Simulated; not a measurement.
# Os2In4, a composed functional: a self-consistent calculation at fixed positions

Program: an electronic-structure code (development build), plane waves with its own PAW datasets. The cell is a known structure type with other elements put in, at an estimated volume. It was generated, and needn't be a real material.

## Input

Lengths are in Å, energies in eV and positions fractional. Keys for the starting density, mixing and convergence are left out.

```yaml
crystal:
  lattice:
    - [5.81991371, 0.0, 0.0]
    - [0.0, 6.55089277, 0.0]
    - [0.0, 0.0, 3.14540424]
  atoms:
    - { symbol: Os, position: [0.0, 0.0, 0.0], spin: 2.0 }
    - { symbol: Os, position: [0.5, 0.5, 0.5], spin: 2.0 }
    - { symbol: In, position: [0.1848, 0.3596, 0.0], spin: 0.0 }
    - { symbol: In, position: [0.8152, 0.6404, 0.0], spin: 0.0 }
    - { symbol: In, position: [0.6848, 0.1404, 0.5], spin: 0.0 }
    - { symbol: In, position: [0.3152, 0.8596, 0.5], spin: 0.0 }
kpoints:
  mp_grid: { grid: [3, 3, 6], shift: [0, 0, 0] }
magnetization:
  spin_polarized: true
scf:
  occupations: { method: fermi_dirac }
hamiltonian:
  pseudopotentials: { kind: paw }
  xc: { exchange: pbe, correlation: pbe, exx: { coeff: 0.226 } }
basis:
  ecutwfc: 420
```

## Result

- Free energy: -45164.5025 eV per cell, -7527.4171 eV per atom (its zero depends on the PAW datasets)
- Energy extrapolated to zero smearing: -45164.4844 eV per cell
- Valence electrons: 84
- k-points at the start of the run: 16
- Spin: collinear
- Total spin moment of the cell: about 0.9 μB

Electrons near each atom are the smooth valence density's integral over a sphere (radii in Å: Os 1.40, In 1.40). The spheres may overlap, only waves up to 11 Å⁻¹ are summed, and the values aren't ionic charges. The spin moments are the program's own, from other spheres that don't overlap.

| Atom | Electrons | Spin moment, μB |
|---|---|---|
| Os 1 | 15.09 | 0.40 |
| Os 2 | 15.09 | 0.40 |
| In 3 | 11.73 | 0.00 |
| In 4 | 11.73 | 0.00 |
| In 5 | 11.73 | 0.00 |
| In 6 | 11.73 | 0.00 |

Long-wave Fourier components of the smooth valence density, as its integral over the cell times exp(-iG·r), in electrons:

| h k l | d, Å | Re | Im |
|---|---|---|---|
| 1 1 0 | 4.351 | 14.6 | 0.00 |
| 1 -1 0 | 4.351 | 14.6 | 0.00 |
| 0 2 0 | 3.275 | 13.6 | 0.00 |
| 2 0 0 | 2.910 | -2.45 | 0.00 |
| 1 2 0 | 2.854 | 26.0 | 0.00 |
| 1 -2 0 | 2.854 | -26.0 | 0.00 |
| 0 1 1 | 2.836 | -1.01 | 0.00 |
| 0 1 -1 | 2.836 | -1.01 | 0.00 |
| 1 0 1 | 2.767 | 27.9 | 0.00 |
| 1 0 -1 | 2.767 | 27.9 | 0.00 |
| 2 1 0 | 2.659 | -15.1 | 0.00 |
| 2 -1 0 | 2.659 | 15.1 | 0.00 |
| 1 1 1 | 2.549 | -18.2 | 0.00 |
| 1 1 -1 | 2.549 | -18.2 | 0.00 |

This state isn't known to be the ground state.
